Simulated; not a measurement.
# Mn4Sb4Cu4S4, a composed functional: a self-consistent calculation at fixed positions

Program: an electronic-structure code (development build), plane waves with its own PAW datasets. The cell is a known structure type with other elements put in, at an estimated volume. It was generated, and needn't be a real material.

## Input

Lengths are in Å, energies in eV and positions fractional. Keys for the starting density, mixing and convergence are left out.

```yaml
crystal:
  lattice:
    - [5.868195, 0.0, 0.0]
    - [0.0, 7.018887, 0.0]
    - [-0.59318, 0.0, 6.719284]
  atoms:
    - { symbol: Mn, position: [0.35383, 0.03108, 0.22166] }
    - { symbol: Mn, position: [0.64617, 0.53108, 0.27834] }
    - { symbol: Mn, position: [0.64617, 0.96892, 0.77834] }
    - { symbol: Mn, position: [0.35383, 0.46892, 0.72166] }
    - { symbol: Sb, position: [0.12498, 0.39784, 0.27801] }
    - { symbol: Sb, position: [0.87502, 0.89784, 0.22199] }
    - { symbol: Sb, position: [0.87502, 0.60216, 0.72199] }
    - { symbol: Sb, position: [0.12498, 0.10216, 0.77801] }
    - { symbol: Cu, position: [0.06688, 0.66396, 0.04289] }
    - { symbol: Cu, position: [0.93312, 0.16396, 0.45711] }
    - { symbol: Cu, position: [0.93312, 0.33604, 0.95711] }
    - { symbol: Cu, position: [0.06688, 0.83604, 0.54289] }
    - { symbol: S, position: [0.59187, 0.27128, 0.00154] }
    - { symbol: S, position: [0.40813, 0.77128, 0.49846] }
    - { symbol: S, position: [0.40813, 0.72872, 0.99846] }
    - { symbol: S, position: [0.59187, 0.22872, 0.50154] }
kpoints:
  mp_grid: { grid: [3, 3, 3], shift: [0.5, 0.0, 0.5] }
magnetization:
  spin_polarized: false
scf:
  occupations: { method: fermi_dirac }
  lower_state_search: "off"
hamiltonian:
  pseudopotentials: { kind: paw }
  xc:
    exchange: { pbe: { weight: 1.0, kappa: 1.155, mu: 0.1748 } }
    correlation: { pbe: { weight: 1.0, beta: 0.0564 } }
basis:
  ecutwfc: 420
```

## Result

- Free energy: -71377.4847 eV per cell, -4461.0928 eV per atom (its zero depends on the PAW datasets)
- Energy extrapolated to zero smearing: -71377.0434 eV per cell
- Valence electrons: 220
- k-points at the start of the run: 10
- Spin: not polarised

Electrons near each atom are the smooth valence density's integral over a sphere (radii in Å: Mn 1.40, Sb 1.40, Cu 1.40, S 1.32). The spheres may overlap, only waves up to 11 Å⁻¹ are summed, and the values aren't ionic charges.

| Atom | Electrons |
|---|---|
| Mn 1 | 14.10 |
| Mn 2 | 14.10 |
| Mn 3 | 14.10 |
| Mn 4 | 14.10 |
| Sb 5 | 13.27 |
| Sb 6 | 13.27 |
| Sb 7 | 13.27 |
| Sb 8 | 13.27 |
| Cu 9 | 19.23 |
| Cu 10 | 19.23 |
| Cu 11 | 19.23 |
| Cu 12 | 19.23 |
| S 13 | 5.38 |
| S 14 | 5.38 |
| S 15 | 5.38 |
| S 16 | 5.38 |

Long-wave Fourier components of the smooth valence density, as its integral over the cell times exp(-iG·r), in electrons:

| h k l | d, Å | Re | Im |
|---|---|---|---|
| 1 0 0 | 5.846 | 51.3 | 0.00 |
| 0 1 1 | 4.854 | -20.4 | 0.00 |
| 0 1 -1 | 4.854 | -20.4 | 0.00 |
| 1 1 0 | 4.492 | 5.00 | 0.00 |
| 1 -1 0 | 4.492 | -5.00 | 0.00 |
| 1 1 -1 | 3.857 | -19.0 | 0.00 |
| 1 -1 -1 | 3.857 | -19.0 | 0.00 |
| 1 1 1 | 3.623 | -36.6 | 0.00 |
| 1 -1 1 | 3.623 | -36.6 | 0.00 |
| 0 2 0 | 3.509 | 11.4 | 0.00 |
| 0 0 2 | 3.360 | -13.1 | 0.00 |
| 0 2 1 | 3.111 | 4.59 | 0.00 |
| 0 2 -1 | 3.111 | -4.59 | 0.00 |
| 0 1 2 | 3.030 | 30.1 | 0.00 |

This state isn't known to be the ground state.
